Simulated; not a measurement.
# O4V2, PBE: a self-consistent calculation at fixed positions

Program: an electronic-structure code (development build), plane waves with its own PAW datasets. The cell is a known structure type with other elements put in, at an estimated volume. It was generated, and needn't be a real material.

## Input

Lengths are in Å, energies in eV and positions fractional. Keys for the starting density, mixing and convergence are left out.

```yaml
crystal:
  lattice:
    - [3.47593, 0.0, 0.0]
    - [0.0, 3.47593, 0.0]
    - [0.0, 0.0, 5.014894]
  atoms:
    - { symbol: O, position: [0.0, 0.5, 0.0484] }
    - { symbol: O, position: [0.0, 0.5, 0.5484] }
    - { symbol: O, position: [0.5, 0.0, 0.4516] }
    - { symbol: O, position: [0.5, 0.0, 0.9516] }
    - { symbol: V, position: [0.0, 0.0, 0.0] }
    - { symbol: V, position: [0.5, 0.5, 0.5] }
kpoints:
  mp_grid: { grid: [5, 5, 4], shift: [0.5, 0.5, 0.5] }
magnetization:
  spin_polarized: true
  magnetic_field: -363.29
scf:
  occupations: { method: gaussian, width: 0.2123 }
hamiltonian:
  pseudopotentials: { kind: paw }
  xc: pbe
basis:
  ecutwfc: 420
```

## Result

- Free energy: -8094.4056 eV per cell, -1349.0676 eV per atom (its zero depends on the PAW datasets)
- Energy extrapolated to zero smearing: -8094.3763 eV per cell
- Valence electrons: 50
- k-points at the start of the run: 12
- Spin: collinear
- Total spin moment of the cell: about -2.0 μB

Electrons near each atom are the smooth valence density's integral over a sphere (radii in Å: O 0.95, V 1.40). The spheres may overlap, only waves up to 11 Å⁻¹ are summed, and the values aren't ionic charges. The spin moments are the program's own, from other spheres that don't overlap.

| Atom | Electrons | Spin moment, μB |
|---|---|---|
| O 1 | 5.82 | 0.06 |
| O 2 | 5.82 | 0.06 |
| O 3 | 5.82 | 0.06 |
| O 4 | 5.82 | 0.06 |
| V 5 | 14.24 | -0.73 |
| V 6 | 14.24 | -0.73 |

Long-wave Fourier components of the smooth valence density, as its integral over the cell times exp(-iG·r), in electrons:

| h k l | d, Å | Re | Im |
|---|---|---|---|
| 0 1 1 | 2.857 | 15.8 | 0.00 |
| 0 1 -1 | 2.857 | 15.8 | 0.00 |
| 1 0 1 | 2.857 | 15.8 | 0.00 |
| 1 0 -1 | 2.857 | 15.8 | 0.00 |
| 0 0 2 | 2.507 | 27.4 | 0.00 |
| 1 1 0 | 2.458 | -1.40 | 0.00 |
| 1 -1 0 | 2.458 | -1.40 | 0.00 |
| 0 1 2 | 2.034 | 0.00 | 7.14 |
| 0 1 -2 | 2.034 | 0.00 | -7.14 |
| 1 0 2 | 2.034 | 0.00 | -7.14 |
| 1 0 -2 | 2.034 | 0.00 | 7.14 |
| 1 1 2 | 1.755 | 1.50 | 0.00 |
| 1 1 -2 | 1.755 | 1.50 | 0.00 |
| 1 -1 2 | 1.755 | 1.50 | 0.00 |

This state isn't known to be the ground state.
